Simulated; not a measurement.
# FeO3Sr, PBEsol: a self-consistent calculation at fixed positions

Program: an electronic-structure code (development build), plane waves with its own PAW datasets. The cell is a known structure type with other elements put in, at an estimated volume. It was generated, and needn't be a real material.

## Input

Lengths are in Å, energies in eV and positions fractional. Keys for the starting density, mixing and convergence are left out.

```yaml
crystal:
  lattice:
    - [3.85350944, 0.0, 0.0]
    - [0.0, 3.85350944, 0.0]
    - [0.0, 0.0, 3.85350944]
  atoms:
    - { symbol: Fe, position: [0.0, 0.0, 0.0], spin: 4.0 }
    - { symbol: O, position: [0.5, 0.0, 0.0] }
    - { symbol: O, position: [0.0, 0.5, 0.0] }
    - { symbol: O, position: [0.0, 0.0, 0.5] }
    - { symbol: Sr, position: [0.5, 0.5, 0.5] }
kpoints:
  mp_grid: { grid: [5, 5, 5], shift: [0.5, 0.5, 0.5] }
magnetization:
  spin_polarized: true
scf:
  occupations: { method: fermi_dirac }
hamiltonian:
  pseudopotentials: { kind: paw }
  xc: pbesol
basis:
  ecutwfc: 420
```

## Result

- Free energy: -9626.3588 eV per cell, -1925.2718 eV per atom (its zero depends on the PAW datasets)
- Energy extrapolated to zero smearing: -9626.3374 eV per cell
- Valence electrons: 44
- k-points at the start of the run: 10
- Spin: collinear
- Total spin moment of the cell: about 3.7 μB

Electrons near each atom are the smooth valence density's integral over a sphere (radii in Å: Fe 1.40, O 0.95, Sr 1.40). The spheres may overlap, only waves up to 11 Å⁻¹ are summed, and the values aren't ionic charges. The spin moments are the program's own, from other spheres that don't overlap.

| Atom | Electrons | Spin moment, μB |
|---|---|---|
| Fe 1 | 16.64 | 2.79 |
| O 2 | 5.65 | 0.18 |
| O 3 | 5.65 | 0.18 |
| O 4 | 5.65 | 0.18 |
| Sr 5 | 8.06 | 0.01 |

Long-wave Fourier components of the smooth valence density, as its integral over the cell times exp(-iG·r), in electrons:

| h k l | d, Å | Re | Im |
|---|---|---|---|
| 0 0 1 | 3.853 | 11.6 | 0.00 |
| 0 1 0 | 3.853 | 11.6 | 0.00 |
| 1 0 0 | 3.853 | 11.6 | 0.00 |
| 0 1 1 | 2.725 | 10.5 | 0.00 |
| 0 1 -1 | 2.725 | 10.5 | 0.00 |
| 1 0 1 | 2.725 | 10.5 | 0.00 |
| 1 0 -1 | 2.725 | 10.5 | 0.00 |
| 1 1 0 | 2.725 | 10.5 | 0.00 |
| 1 -1 0 | 2.725 | 10.5 | 0.00 |
| 1 1 1 | 2.225 | -4.08 | 0.00 |
| 1 1 -1 | 2.225 | -4.08 | 0.00 |
| 1 -1 1 | 2.225 | -4.08 | 0.00 |
| 1 -1 -1 | 2.225 | -4.08 | 0.00 |
| 0 0 2 | 1.927 | 18.6 | 0.00 |

This state isn't known to be the ground state.
